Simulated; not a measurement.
# Li4Ir4B4, PBE: a self-consistent calculation at fixed positions

Program: an electronic-structure code (development build), plane waves with its own PAW datasets. The cell is disordered. It was generated, and needn't be a real material.

## Input

Lengths are in Å, energies in eV and positions fractional. Keys for the starting density, mixing and convergence are left out.

```yaml
crystal:
  lattice:
    - [4.999062, 1.428526, 0.487902]
    - [0.685954, 6.178766, 0.823658]
    - [0.375611, -0.17983, 5.202203]
  atoms:
    - { symbol: Li, position: [0.426145, 0.719191, 0.608516] }
    - { symbol: Li, position: [0.760889, 0.183393, 0.847643] }
    - { symbol: Li, position: [0.209768, 0.626938, 0.265717] }
    - { symbol: Li, position: [0.620137, 0.293468, 0.411306] }
    - { symbol: Ir, position: [0.212927, 0.162856, 0.491568] }
    - { symbol: Ir, position: [0.271413, 0.190366, 0.974436] }
    - { symbol: Ir, position: [0.990074, 0.625307, 0.750867] }
    - { symbol: Ir, position: [0.600327, 0.793004, 0.141736] }
    - { symbol: B, position: [0.000171, 0.006202, 0.266501] }
    - { symbol: B, position: [0.866167, 0.508809, 0.40726] }
    - { symbol: B, position: [0.12271, 0.878479, 0.934178] }
    - { symbol: B, position: [0.830609, 0.419729, 0.077098] }
kpoints:
  mp_grid: { grid: [4, 3, 4], shift: [0.5, 0.0, 0.0] }
magnetization:
  spin_polarized: false
scf:
  occupations: { method: fermi_dirac }
  lower_state_search: "off"
hamiltonian:
  pseudopotentials: { kind: paw }
  xc: pbe
basis:
  ecutwfc: 420
```

## Result

- Free energy: -49179.2295 eV per cell, -4098.2691 eV per atom (its zero depends on the PAW datasets)
- Energy extrapolated to zero smearing: -49179.1237 eV per cell
- Valence electrons: 92
- k-points at the start of the run: 24
- Spin: not polarised

Electrons near each atom are the smooth valence density's integral over a sphere (radii in Å: Li 1.40, Ir 1.40, B 1.15). The spheres may overlap, only waves up to 11 Å⁻¹ are summed, and the values aren't ionic charges.

| Atom | Electrons |
|---|---|
| Li 1 | 3.21 |
| Li 2 | 3.09 |
| Li 3 | 3.25 |
| Li 4 | 3.17 |
| Ir 5 | 15.94 |
| Ir 6 | 16.05 |
| Ir 7 | 15.92 |
| Ir 8 | 15.94 |
| B 9 | 2.55 |
| B 10 | 2.77 |
| B 11 | 2.60 |
| B 12 | 2.82 |

Long-wave Fourier components of the smooth valence density, as its integral over the cell times exp(-iG·r), in electrons:

| h k l | d, Å | Re | Im |
|---|---|---|---|
| 0 1 0 | 5.776 | 4.24 | -1.50 |
| 0 0 1 | 5.151 | 7.86 | 0.78 |
| 1 0 0 | 4.780 | 7.02 | -15.2 |
| 1 1 0 | 4.641 | -33.5 | -13.6 |
| 0 1 1 | 3.944 | 4.15 | -2.29 |
| 1 1 1 | 3.758 | -20.2 | -1.99 |
| 0 1 -1 | 3.752 | 1.08 | 13.4 |
| 1 0 1 | 3.739 | -1.20 | 20.3 |
| 1 0 -1 | 3.308 | -11.1 | -10.5 |
| 1 1 -1 | 3.204 | 3.66 | 3.67 |
| 1 -1 0 | 3.146 | 10.3 | -7.46 |
| 1 2 0 | 3.028 | -7.10 | -7.83 |
| 0 2 0 | 2.888 | -21.0 | -20.6 |
| 1 2 1 | 2.773 | 5.75 | 0.15 |

This state isn't known to be the ground state.
